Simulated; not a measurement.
# O6RhYBa2, r2SCAN +U: a self-consistent calculation at fixed positions

Program: an electronic-structure code (development build), plane waves with its own PAW datasets. The cell is a known structure type with other elements put in, at an estimated volume. It was generated, and needn't be a real material.

## Input

Lengths are in Å, energies in eV and positions fractional. Keys for the starting density, mixing and convergence are left out.

```yaml
crystal:
  lattice:
    - [0.0, 5.775699, 0.0]
    - [5.775699, 0.0, 0.0]
    - [2.88785, 2.88785, -4.096113]
  atoms:
    - { symbol: O, position: [0.278, 0.242, 0.0] }
    - { symbol: O, position: [0.242, 0.722, 0.0] }
    - { symbol: O, position: [0.722, 0.758, 0.0] }
    - { symbol: O, position: [0.758, 0.278, 0.0] }
    - { symbol: Rh, position: [0.5, 0.5, 0.0] }
    - { symbol: O, position: [0.269, 0.269, 0.462] }
    - { symbol: O, position: [0.731, 0.731, 0.538] }
    - { symbol: "Y", position: [0.0, 0.0, 0.0] }
    - { symbol: Ba, position: [0.75, 0.25, 0.5] }
    - { symbol: Ba, position: [0.25, 0.75, 0.5] }
kpoints:
  mp_grid: { grid: [4, 4, 5], shift: [0.0, 0.0, 0.0] }
magnetization:
  spin_polarized: true
scf:
  occupations: { method: fermi_dirac, width: 0.1017 }
hamiltonian:
  pseudopotentials: { kind: paw }
  xc: r2scan
  hubbard:
    projectors: all-electron-ortho-atomic
    sites: [{ species: Rh, l: d, u_eff: 1.87 }]
    double_counting: amf
basis:
  ecutwfc: 500
```

## Result

- Free energy: -25625.5202 eV per cell, -2562.5520 eV per atom (its zero depends on the PAW datasets)
- Energy extrapolated to zero smearing: -25625.4796 eV per cell
- Valence electrons: 84
- k-points at the start of the run: 42
- Spin: collinear
- Total spin moment of the cell: about 2.0 μB

Electrons near each atom are the smooth valence density's integral over a sphere (radii in Å: O 0.95, Rh 1.40, Y 1.40, Ba 1.40). The spheres may overlap, only waves up to 11 Å⁻¹ are summed, and the values aren't ionic charges. The spin moments are the program's own, from other spheres that don't overlap.

| Atom | Electrons | Spin moment, μB |
|---|---|---|
| O 1 | 5.74 | 0.10 |
| O 2 | 5.74 | 0.10 |
| O 3 | 5.74 | 0.10 |
| O 4 | 5.74 | 0.10 |
| Rh 5 | 17.14 | 0.84 |
| O 6 | 5.75 | 0.20 |
| O 7 | 5.75 | 0.20 |
| Y 8 | 9.43 | -0.01 |
| Ba 9 | 7.40 | 0.01 |
| Ba 10 | 7.40 | 0.01 |

Eigenvalues of the Hubbard occupation matrices (spin up; spin down):

- Rh 5 4d: 0.51 0.52 0.99 0.99 0.99; 0.50 0.52 0.56 0.56 0.89

Long-wave Fourier components of the smooth valence density, as its integral over the cell times exp(-iG·r), in electrons:

| h k l | d, Å | Re | Im |
|---|---|---|---|
| 0 1 0 | 4.721 | -8.45 | 0.00 |
| 1 0 0 | 4.721 | -8.45 | 0.00 |
| 0 1 1 | 4.721 | -8.44 | 0.00 |
| 1 0 1 | 4.721 | -8.45 | 0.00 |
| 0 0 1 | 4.096 | 19.9 | 0.00 |
| 1 1 1 | 4.084 | 19.2 | 0.00 |
| 1 -1 0 | 4.084 | 19.2 | 0.00 |
| 1 1 0 | 2.892 | 12.8 | 0.00 |
| 1 1 2 | 2.892 | 12.8 | 0.00 |
| 1 -1 1 | 2.892 | 12.8 | 0.00 |
| 1 -1 -1 | 2.892 | 12.8 | 0.00 |
| 0 2 1 | 2.888 | 13.2 | 0.00 |
| 2 0 1 | 2.888 | 13.2 | 0.00 |
| 0 1 -1 | 2.469 | -2.78 | 0.00 |

This state isn't known to be the ground state.
